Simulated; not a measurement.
# Pr4Ir8, a composed functional: a self-consistent calculation at fixed positions

Program: an electronic-structure code (development build), plane waves with its own PAW datasets. The cell is strained, with displaced atoms. It was generated, and needn't be a real material.

## Input

Lengths are in Å, energies in eV and positions fractional. Keys for the starting density, mixing and convergence are left out.

```yaml
crystal:
  lattice:
    - [-3.780592, 7.554738, 3.779941]
    - [3.7746, -0.000634, 3.775217]
    - [3.775498, 3.775588, -0.001532]
  atoms:
    - { symbol: Pr, position: [0.003345, 0.011511, 0.989516] }
    - { symbol: Pr, position: [0.48692, 0.516071, 0.981875] }
    - { symbol: Pr, position: [0.130911, 0.37407, 0.252552] }
    - { symbol: Pr, position: [0.604105, 0.885128, 0.248472] }
    - { symbol: Ir, position: [0.328054, 0.947246, 0.618952] }
    - { symbol: Ir, position: [0.818063, 0.448273, 0.616195] }
    - { symbol: Ir, position: [0.05284, 0.703881, 0.629838] }
    - { symbol: Ir, position: [0.564085, 0.203731, 0.602012] }
    - { symbol: Ir, position: [0.295821, 0.951422, 0.141399] }
    - { symbol: Ir, position: [0.804763, 0.428852, 0.141763] }
    - { symbol: Ir, position: [0.312786, 0.432191, 0.617813] }
    - { symbol: Ir, position: [0.809978, 0.940014, 0.629365] }
kpoints:
  mp_grid: { grid: [2, 4, 4], shift: [0.5, 0.0, 0.5] }
magnetization:
  spin_polarized: false
scf:
  occupations: { method: fermi_dirac, width: 0.0535 }
  lower_state_search: standard
hamiltonian:
  pseudopotentials: { kind: paw }
  xc: { exchange: r2scan, correlation: pbesol }
basis:
  ecutwfc: 500
```

## Result

- Free energy: -123535.3999 eV per cell, -10294.6167 eV per atom (its zero depends on the PAW datasets)
- Energy extrapolated to zero smearing: -123535.2340 eV per cell
- Valence electrons: 188
- k-points at the start of the run: 16
- Spin: not polarised

Electrons near each atom are the smooth valence density's integral over a sphere (radii in Å: Pr 1.40, Ir 1.40). The spheres may overlap, only waves up to 11 Å⁻¹ are summed, and the values aren't ionic charges.

| Atom | Electrons |
|---|---|
| Pr 1 | 10.55 |
| Pr 2 | 10.61 |
| Pr 3 | 10.59 |
| Pr 4 | 10.58 |
| Ir 5 | 16.31 |
| Ir 6 | 16.20 |
| Ir 7 | 16.23 |
| Ir 8 | 16.30 |
| Ir 9 | 16.25 |
| Ir 10 | 16.23 |
| Ir 11 | 16.26 |
| Ir 12 | 16.23 |

Long-wave Fourier components of the smooth valence density, as the integral over the cell of the density times exp(-iG·r), in electrons:

| h k l | d, Å | Re | Im |
|---|---|---|---|
| 1 0 0 | 8.727 | -1.18 | -1.32 |
| 1 0 1 | 4.554 | 0.51 | -0.59 |
| 0 1 0 | 4.554 | 1.36 | -2.48 |
| 0 1 1 | 4.553 | -2.70 | 0.56 |
| 2 0 0 | 4.364 | -18.1 | 21.5 |
| 0 0 1 | 4.361 | -24.3 | 17.7 |
| 1 -1 0 | 4.360 | -17.2 | -22.1 |
| 1 1 1 | 4.359 | -19.7 | -20.4 |
| 1 1 0 | 3.777 | -0.24 | -0.91 |
| 2 0 1 | 3.777 | -5.30 | 0.85 |
| 1 -1 -1 | 3.776 | 4.07 | -0.40 |
| 1 0 -1 | 3.467 | 3.67 | -2.78 |
| 2 -1 0 | 3.466 | 1.35 | -6.09 |
| 2 1 1 | 3.465 | -0.71 | -3.11 |

This state isn't known to be the ground state. Spin polarisation was switched off, and a magnetic state may lie much lower.
